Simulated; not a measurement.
# PAlH4, PBE: a self-consistent calculation at fixed positions

Program: an electronic-structure code (development build), plane waves with its own PAW datasets. The system is an isolated atom, molecule or cluster in a periodic box.

## Input

Lengths are in Å, energies in eV and positions fractional. Keys for the starting density, mixing and convergence are left out.

```yaml
crystal:
  lattice:
    - [11.621748, 0.0, 0.0]
    - [0.0, 12.71026, 0.0]
    - [0.0, 0.0, 11.696266]
  atoms:
    - { symbol: P, position: [0.50180608, 0.617875037, 0.508278495] }
    - { symbol: Al, position: [0.495592907, 0.438558807, 0.482378362] }
    - { symbol: H, position: [0.411706423, 0.626164386, 0.593755155] }
    - { symbol: H, position: [0.591150353, 0.624011071, 0.579760619] }
    - { symbol: H, position: [0.408849647, 0.373835614, 0.564228549] }
    - { symbol: H, position: [0.559741341, 0.383248283, 0.406244845] }
kpoints:
  mp_grid: { grid: [1, 1, 1], shift: [0.0, 0.0, 0.0] }
magnetization:
  spin_polarized: false
scf:
  occupations: { method: fermi_dirac }
  lower_state_search: "off"
hamiltonian:
  pseudopotentials: { kind: paw }
  xc: pbe
basis:
  ecutwfc: 420
```

## Result

- Free energy: -1354.9576 eV per cell, -225.8263 eV per atom (its zero depends on the PAW datasets)
- Energy extrapolated to zero smearing: -1354.9576 eV per cell
- Valence electrons: 12
- k-points at the start of the run: 1
- Spin: not polarised

Electrons near each atom are the smooth valence density's integral over a sphere (radii in Å: P 1.39, Al 1.40, H 0.66). The spheres may overlap, only waves up to 11 Å⁻¹ are summed, and the values aren't ionic charges.

| Atom | Electrons |
|---|---|
| P 1 | 4.99 |
| Al 2 | 2.50 |
| H 3 | 0.71 |
| H 4 | 0.79 |
| H 5 | 0.67 |
| H 6 | 0.79 |

Long-wave Fourier components of the smooth valence density, as its integral over the cell times exp(-iG·r), in electrons:

| h k l | d, Å | Re | Im |
|---|---|---|---|
| 0 1 0 | 12.710 | -8.71 | 2.20 |
| 0 0 1 | 11.696 | -10.7 | 0.79 |
| 1 0 0 | 11.622 | -10.8 | -0.21 |
| 0 1 1 | 8.607 | 6.80 | -2.59 |
| 0 1 -1 | 8.607 | 8.74 | -1.55 |
| 1 1 0 | 8.577 | 7.59 | -1.94 |
| 1 -1 0 | 8.577 | 8.05 | 2.19 |
| 1 0 1 | 8.244 | 10.2 | -0.39 |
| 1 0 -1 | 8.244 | 9.06 | 0.81 |
| 1 1 1 | 6.917 | -6.27 | 1.89 |
| 1 1 -1 | 6.917 | -7.21 | 1.74 |
| 1 -1 1 | 6.917 | -8.49 | -1.36 |
| 1 -1 -1 | 6.917 | -5.99 | -2.78 |
| 0 2 0 | 6.355 | 1.70 | -2.49 |

This state isn't known to be the ground state.
